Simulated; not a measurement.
# MnSb, r2SCAN: a self-consistent calculation at fixed positions

Program: an electronic-structure code (development build), plane waves with its own PAW datasets. The system is an isolated atom, molecule or cluster in a periodic box.

## Input

Lengths are in Å, energies in eV and positions fractional. Keys for the starting density, mixing and convergence are left out.

```yaml
crystal:
  lattice:
    - [11.170173, 0.0, 0.0]
    - [0.0, 8.628716, 0.0]
    - [0.0, 0.0, 11.491623]
  atoms:
    - { symbol: Mn, position: [0.60771, 0.701219, 0.712221] }
    - { symbol: Sb, position: [0.705331, 0.736247, 0.916743] }
kpoints:
  mp_grid: { grid: [1, 1, 1], shift: [0.0, 0.0, 0.0] }
magnetization:
  spin_polarized: false
scf:
  occupations: { method: gaussian, width: 0.1037 }
  lower_state_search: "off"
hamiltonian:
  pseudopotentials: { kind: paw }
  xc: r2scan
basis:
  ecutwfc: 500
```

## Result

- Free energy: -10394.4017 eV per cell, -5197.2009 eV per atom (its zero depends on the PAW datasets)
- Energy extrapolated to zero smearing: -10394.3993 eV per cell
- Valence electrons: 30
- k-points at the start of the run: 1
- Spin: not polarised

Electrons near each atom are the smooth valence density's integral over a sphere (radii in Å: Mn 1.40, Sb 1.40). The spheres may overlap, only waves up to 11 Å⁻¹ are summed, and the values aren't ionic charges.

| Atom | Electrons |
|---|---|
| Mn 1 | 13.84 |
| Sb 2 | 12.89 |

Long-wave Fourier components of the smooth valence density, as its integral over the cell times exp(-iG·r), in electrons:

| h k l | d, Å | Re | Im |
|---|---|---|---|
| 0 0 1 | 11.492 | 9.23 | 21.3 |
| 1 0 0 | 11.170 | -15.2 | 22.9 |
| 0 1 0 | 8.629 | -5.42 | 27.3 |
| 1 0 1 | 8.010 | -16.1 | -3.13 |
| 1 0 -1 | 8.010 | 14.3 | 21.9 |
| 0 1 1 | 6.900 | -19.5 | 3.96 |
| 0 1 -1 | 6.900 | 19.3 | 13.1 |
| 1 1 0 | 6.829 | -17.4 | -17.5 |
| 1 -1 0 | 6.829 | 24.4 | 10.1 |
| 1 1 1 | 5.870 | 5.23 | -11.9 |
| 1 1 -1 | 5.870 | -23.5 | 9.51 |
| 1 -1 1 | 5.870 | -0.07 | 17.6 |
| 1 -1 -1 | 5.870 | 16.7 | -16.6 |
| 0 0 2 | 5.746 | -5.75 | 5.15 |

This state isn't known to be the ground state.
